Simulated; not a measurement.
# Cs2O6N2, Hartree-Fock: a self-consistent calculation at fixed positions

Program: an electronic-structure code (development build), plane waves with its own PAW datasets. The cell is a known structure type with other elements put in, then strained and with its atoms displaced. It was generated, and needn't be a real material.

## Input

Lengths are in Å, energies in eV and positions fractional. Keys for the starting density, mixing and convergence are left out.

```yaml
crystal:
  lattice:
    - [5.740015, 0.013967, 0.009981]
    - [0.012769, 5.247762, -0.005633]
    - [0.00845, -0.005217, 4.886912]
  atoms:
    - { symbol: Cs, position: [0.995703, 0.493434, 0.596262] }
    - { symbol: Cs, position: [0.50142, 0.997235, 0.381691] }
    - { symbol: O, position: [0.014073, 0.998661, 0.271157] }
    - { symbol: O, position: [0.507828, 0.503437, 0.748417] }
    - { symbol: O, position: [0.196157, 0.002024, 0.877818] }
    - { symbol: O, position: [0.821624, 0.998883, 0.876098] }
    - { symbol: O, position: [0.691839, 0.499931, 0.117084] }
    - { symbol: O, position: [0.2937, 0.5127, 0.126067] }
    - { symbol: "N", position: [0.008618, 0.99606, 0.994947] }
    - { symbol: "N", position: [0.504733, 0.499863, 0.005313] }
kpoints:
  mp_grid: { grid: [2, 2, 2], shift: [0, 0, 0] }
magnetization:
  spin_polarized: false
scf:
  occupations: { method: gaussian, width: 0.2263 }
hamiltonian:
  pseudopotentials: { kind: paw }
  xc: hf
basis:
  ecutwfc: 420
```

## Result

The hybrid ran on the mesh above. Its free energy and density were then corrected to a 3×4×4 mesh, by adding the change that a PBE run showed between the two meshes.

- Free energy: -15313.5660 eV per cell, -1531.3566 eV per atom (its zero depends on the PAW datasets)
- Valence electrons: 64
- k-points at the start of the run: 8
- Spin: not polarised

Electrons near each atom are the smooth valence density's integral over a sphere (radii in Å: Cs 1.40, O 0.95, N 1.02). The spheres may overlap, only waves up to 11 Å⁻¹ are summed, and the values aren't ionic charges.

| Atom | Electrons |
|---|---|
| Cs 1 | 6.73 |
| Cs 2 | 6.73 |
| O 3 | 5.92 |
| O 4 | 6.08 |
| O 5 | 6.14 |
| O 6 | 6.13 |
| O 7 | 6.16 |
| O 8 | 5.89 |
| N 9 | 6.61 |
| N 10 | 6.54 |

Long-wave Fourier components of the smooth valence density, as the integral over the cell of the density times exp(-iG·r), in electrons:

| h k l | d, Å | Re | Im |
|---|---|---|---|
| 1 0 0 | 5.740 | 0.79 | -0.55 |
| 0 1 0 | 5.248 | 0.02 | 0.53 |
| 0 0 1 | 4.887 | 13.5 | -0.56 |
| 1 1 0 | 3.882 | 15.3 | -1.47 |
| 1 -1 0 | 3.864 | 14.7 | -0.73 |
| 1 0 1 | 3.727 | -1.46 | 0.14 |
| 1 0 -1 | 3.715 | 0.40 | -0.71 |
| 0 1 -1 | 3.580 | -0.68 | 1.52 |
| 0 1 1 | 3.572 | 0.05 | -0.69 |
| 1 1 1 | 3.041 | 14.8 | 0.26 |
| 1 1 -1 | 3.039 | 14.0 | -0.75 |
| 1 -1 1 | 3.037 | 14.2 | 0.62 |
| 1 -1 -1 | 3.025 | 13.8 | -1.62 |
| 2 0 0 | 2.870 | 6.00 | -1.44 |

This state isn't known to be the ground state.
